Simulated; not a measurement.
# Zn2Cu2F8, PBE: a self-consistent calculation at fixed positions

Program: an electronic-structure code (development build), plane waves with its own PAW datasets. The cell is disordered. It was generated, and needn't be a real material.

## Input

Lengths are in Å, energies in eV and positions fractional. Keys for the starting density, mixing and convergence are left out.

```yaml
crystal:
  lattice:
    - [5.722583, 0.783695, -0.030854]
    - [0.921872, 5.324636, 0.125344]
    - [1.248979, 0.60478, 4.578876]
  atoms:
    - { symbol: Zn, position: [0.683338, 0.085437, 0.943709] }
    - { symbol: Zn, position: [0.531821, 0.471444, 0.498622] }
    - { symbol: Cu, position: [0.362614, 0.729539, 0.995618] }
    - { symbol: Cu, position: [0.970008, 0.074587, 0.356814] }
    - { symbol: F, position: [0.66006, 0.849896, 0.400463] }
    - { symbol: F, position: [0.415204, 0.090937, 0.645586] }
    - { symbol: F, position: [0.193723, 0.392537, 0.297606] }
    - { symbol: F, position: [0.021349, 0.332793, 0.673739] }
    - { symbol: F, position: [0.824749, 0.585261, 0.100243] }
    - { symbol: F, position: [0.218525, 0.36725, 0.912246] }
    - { symbol: F, position: [0.780695, 0.640162, 0.721459] }
    - { symbol: F, position: [0.10645, 0.643101, 0.61394] }
kpoints:
  mp_grid: { grid: [4, 4, 4], shift: [0.0, 0.5, 0.0] }
magnetization:
  spin_polarized: false
scf:
  occupations: { method: fermi_dirac }
  lower_state_search: "off"
hamiltonian:
  pseudopotentials: { kind: paw }
  xc: pbe
basis:
  ecutwfc: 420
```

## Result

- Free energy: -26331.8606 eV per cell, -2194.3217 eV per atom (its zero depends on the PAW datasets)
- Energy extrapolated to zero smearing: -26331.7417 eV per cell
- Valence electrons: 118
- k-points at the start of the run: 32
- Spin: not polarised

Electrons near each atom are the smooth valence density's integral over a sphere (radii in Å: Zn 1.40, Cu 1.40, F 0.96). The spheres may overlap, only waves up to 11 Å⁻¹ are summed, and the values aren't ionic charges.

| Atom | Electrons |
|---|---|
| Zn 1 | 10.71 |
| Zn 2 | 10.83 |
| Cu 3 | 17.93 |
| Cu 4 | 17.91 |
| F 5 | 6.59 |
| F 6 | 6.59 |
| F 7 | 6.55 |
| F 8 | 6.58 |
| F 9 | 6.57 |
| F 10 | 6.56 |
| F 11 | 6.58 |
| F 12 | 6.63 |

Long-wave Fourier components of the smooth valence density, as its integral over the cell times exp(-iG·r), in electrons:

| h k l | d, Å | Re | Im |
|---|---|---|---|
| 1 0 0 | 5.361 | 1.49 | -1.28 |
| 0 1 0 | 5.115 | -5.20 | 2.82 |
| 0 0 1 | 4.573 | -3.47 | 1.54 |
| 1 1 0 | 4.317 | 2.93 | -2.04 |
| 1 0 1 | 3.951 | -9.24 | -16.5 |
| 1 1 1 | 3.708 | -4.13 | -15.8 |
| 0 1 1 | 3.631 | -2.96 | 3.53 |
| 1 -1 0 | 3.290 | 3.75 | 26.1 |
| 0 1 -1 | 3.224 | -0.28 | 21.7 |
| 1 0 -1 | 3.144 | -15.0 | 2.38 |
| 1 1 -1 | 2.771 | 3.12 | 13.2 |
| 1 -1 1 | 2.754 | -12.1 | -7.44 |
| 2 1 0 | 2.685 | -3.41 | -7.47 |
| 2 0 0 | 2.681 | 2.75 | 4.22 |

This state isn't known to be the ground state.
